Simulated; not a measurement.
# PtKBr6, r2SCAN: a self-consistent calculation at fixed positions

Program: an electronic-structure code (development build), plane waves with its own PAW datasets. The cell is a crystal's, with a point defect. It was generated, and needn't be a real material.

## Input

Lengths are in Å, energies in eV and positions fractional. Keys for the starting density, mixing and convergence are left out.

```yaml
crystal:
  lattice:
    - [-0.04542, 5.242024, 5.208647]
    - [5.123148, -0.041505, 5.204732]
    - [5.105236, 5.220198, -0.023593]
  atoms:
    - { symbol: Pt, position: [0.980452, 0.97981, 0.016326] }
    - { symbol: K, position: [0.293441, 0.267705, 0.226044] }
    - { symbol: Br, position: [0.759418, 0.279214, 0.250426] }
    - { symbol: Br, position: [0.248684, 0.772962, 0.240425] }
    - { symbol: Br, position: [0.267229, 0.755357, 0.742382] }
    - { symbol: Br, position: [0.76979, 0.27117, 0.735794] }
    - { symbol: Br, position: [0.22485, 0.223322, 0.786491] }
    - { symbol: Br, position: [0.761968, 0.747889, 0.239226] }
kpoints:
  mp_grid: { grid: [3, 3, 3], shift: [0.5, 0.0, 0.0] }
magnetization:
  spin_polarized: false
scf:
  occupations: { method: fermi_dirac }
  lower_state_search: "off"
hamiltonian:
  pseudopotentials: { kind: paw }
  xc: r2scan
basis:
  ecutwfc: 500
```

## Result

- Free energy: -30840.9394 eV per cell, -3855.1174 eV per atom (its zero depends on the PAW datasets)
- Energy extrapolated to zero smearing: -30840.8162 eV per cell
- Valence electrons: 69
- k-points at the start of the run: 14
- Spin: not polarised

Electrons near each atom are the smooth valence density's integral over a sphere (radii in Å: Pt 1.40, K 1.40, Br 1.40). The spheres may overlap, only waves up to 11 Å⁻¹ are summed, and the values aren't ionic charges.

| Atom | Electrons |
|---|---|
| Pt 1 | 16.82 |
| K 2 | 7.78 |
| Br 3 | 5.92 |
| Br 4 | 5.97 |
| Br 5 | 5.97 |
| Br 6 | 5.96 |
| Br 7 | 5.99 |
| Br 8 | 6.13 |

Long-wave Fourier components of the smooth valence density, as its integral over the cell times exp(-iG·r), in electrons:

| h k l | d, Å | Re | Im |
|---|---|---|---|
| 1 0 0 | 6.034 | 15.3 | -5.12 |
| 0 1 0 | 6.027 | 14.7 | -5.17 |
| 0 0 1 | 6.000 | 17.8 | -8.93 |
| 1 1 1 | 5.964 | 17.3 | 9.39 |
| 1 0 1 | 5.252 | 18.1 | -0.06 |
| 1 1 0 | 5.218 | 18.0 | 0.99 |
| 0 1 1 | 5.137 | 18.0 | 0.43 |
| 0 1 -1 | 3.709 | 10.4 | 0.72 |
| 1 -1 0 | 3.695 | 10.5 | -2.20 |
| 2 1 1 | 3.695 | 9.39 | -0.71 |
| 1 0 -1 | 3.671 | 9.97 | -0.69 |
| 1 2 1 | 3.651 | 9.94 | 0.54 |
| 1 1 2 | 3.650 | 10.6 | 1.34 |
| 1 -1 1 | 3.171 | 11.0 | -6.67 |

This state isn't known to be the ground state.
